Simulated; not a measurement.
# C, PBE: a self-consistent calculation at fixed positions

Program: an electronic-structure code (development build), plane waves with its own PAW datasets. The system is an isolated atom, molecule or cluster in a periodic box.

## Input

Lengths are in Å, energies in eV and positions fractional. Keys for the starting density, mixing and convergence are left out.

```yaml
crystal:
  lattice:
    - [6.274489, 0.0, 0.0]
    - [0.0, 5.731104, 0.0]
    - [0.0, 0.0, 7.671864]
  atoms:
    - { symbol: C, position: [0.027053, 0.201688, 0.211544] }
kpoints:
  mp_grid: { grid: [1, 1, 1], shift: [0.0, 0.0, 0.0] }
magnetization:
  spin_polarized: false
scf:
  occupations: { method: fermi_dirac }
  lower_state_search: "off"
hamiltonian:
  pseudopotentials: { kind: paw }
  xc: pbe
basis:
  ecutwfc: 420
```

## Result

- Free energy: -242.0585 eV per cell, -242.0585 eV per atom (its zero depends on the PAW datasets)
- Energy extrapolated to zero smearing: -241.8678 eV per cell
- Valence electrons: 4
- k-points at the start of the run: 1
- Spin: not polarised

Electrons near each atom are the smooth valence density's integral over a sphere (radii in Å: C 1.06). The spheres may overlap, only waves up to 11 Å⁻¹ are summed, and the values aren't ionic charges.

| Atom | Electrons |
|---|---|
| C 1 | 2.86 |

Long-wave Fourier components of the smooth valence density, as its integral over the cell times exp(-iG·r), in electrons:

| h k l | d, Å | Re | Im |
|---|---|---|---|
| 0 0 1 | 7.672 | 0.86 | -3.47 |
| 1 0 0 | 6.274 | 3.35 | -0.58 |
| 0 1 0 | 5.731 | 0.99 | -3.16 |
| 1 0 1 | 4.857 | 0.22 | -3.06 |
| 1 0 -1 | 4.857 | 1.23 | 2.81 |
| 0 1 1 | 4.591 | -2.55 | -1.55 |
| 0 1 -1 | 4.591 | 2.98 | 0.18 |
| 1 1 0 | 4.232 | 0.38 | -2.82 |
| 1 -1 0 | 4.232 | 1.30 | 2.53 |
| 0 0 2 | 3.836 | -2.32 | -1.22 |
| 1 1 1 | 3.705 | -2.40 | -0.95 |
| 1 1 -1 | 3.705 | 2.56 | -0.28 |
| 1 -1 1 | 3.705 | 2.51 | -0.59 |
| 1 -1 -1 | 3.705 | -1.95 | 1.69 |

This state isn't known to be the ground state.
